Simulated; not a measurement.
# Si2Y2Au2S2F2Gd2, a composed functional: a self-consistent calculation at fixed positions

Program: an electronic-structure code (development build), plane waves with its own PAW datasets. The cell is a stack of two films. It was generated, and needn't be a real material.

## Input

Lengths are in Å, energies in eV and positions fractional. Keys for the starting density, mixing and convergence are left out.

```yaml
crystal:
  lattice:
    - [4.045555, -0.002144, -0.004221]
    - [0.003802, -7.174025, 0.001816]
    - [-0.008519, -0.002067, 8.169253]
  atoms:
    - { symbol: Si, position: [0.896305, 0.248003, 0.22856] }
    - { symbol: Si, position: [0.461604, 0.759959, 0.117353] }
    - { symbol: "Y", position: [0.443161, 0.527777, 0.396154] }
    - { symbol: "Y", position: [0.362312, 0.979664, 0.415529] }
    - { symbol: Au, position: [0.948614, 0.687684, 0.23026] }
    - { symbol: Au, position: [0.456573, 0.204788, 0.06259] }
    - { symbol: S, position: [0.338028, 0.060919, 0.87746] }
    - { symbol: S, position: [0.858192, 0.754787, 0.690231] }
    - { symbol: F, position: [0.840078, 0.403643, 0.876667] }
    - { symbol: F, position: [0.272407, 0.393997, 0.660326] }
    - { symbol: Gd, position: [0.330906, 0.621906, 0.86946] }
    - { symbol: Gd, position: [0.777461, 0.169906, 0.662952] }
kpoints:
  mp_grid: { grid: [5, 3, 3], shift: [0.0, 0.5, 0.5] }
magnetization:
  spin_polarized: false
scf:
  occupations: { method: cold, width: 0.0152 }
hamiltonian:
  pseudopotentials: { kind: paw }
  xc: { exchange: r2scan, correlation: pbesol }
basis:
  ecutwfc: 500
```

## Result

- Free energy: -57515.2007 eV per cell, -4792.9334 eV per atom (its zero depends on the PAW datasets)
- Energy extrapolated to zero smearing: -57515.2006 eV per cell
- Valence electrons: 130
- k-points at the start of the run: 23
- Spin: not polarised

Electrons near each atom are the smooth valence density's integral over a sphere (radii in Å: Si 1.40, Y 1.40, Au 1.40, S 1.32, F 0.96, Gd 1.40). The spheres may overlap, only waves up to 11 Å⁻¹ are summed, and the values aren't ionic charges.

| Atom | Electrons |
|---|---|
| Si 1 | 3.41 |
| Si 2 | 4.05 |
| Y 3 | 8.95 |
| Y 4 | 8.87 |
| Au 5 | 18.31 |
| Au 6 | 18.59 |
| S 7 | 6.34 |
| S 8 | 5.41 |
| F 9 | 6.75 |
| F 10 | 6.76 |
| Gd 11 | 16.03 |
| Gd 12 | 15.91 |

Long-wave Fourier components of the smooth valence density, as its integral over the cell times exp(-iG·r), in electrons:

| h k l | d, Å | Re | Im |
|---|---|---|---|
| 0 0 1 | 8.169 | 11.4 | 4.52 |
| 0 1 0 | 7.174 | -11.1 | -5.35 |
| 0 1 1 | 5.392 | 9.76 | -4.14 |
| 0 1 -1 | 5.389 | -21.8 | -1.14 |
| 0 0 2 | 4.085 | -12.8 | 0.05 |
| 1 0 0 | 4.045 | -12.5 | -5.71 |
| 1 0 -1 | 3.628 | -6.13 | -4.48 |
| 1 0 1 | 3.622 | -9.47 | -9.46 |
| 0 2 0 | 3.587 | -15.8 | -30.3 |
| 0 1 2 | 3.550 | -11.7 | -28.7 |
| 0 1 -2 | 3.549 | 29.2 | -2.13 |
| 1 1 0 | 3.526 | 2.96 | 21.2 |
| 1 -1 0 | 3.522 | -13.1 | -9.22 |
| 0 2 1 | 3.285 | -16.7 | -4.77 |

This state isn't known to be the ground state.
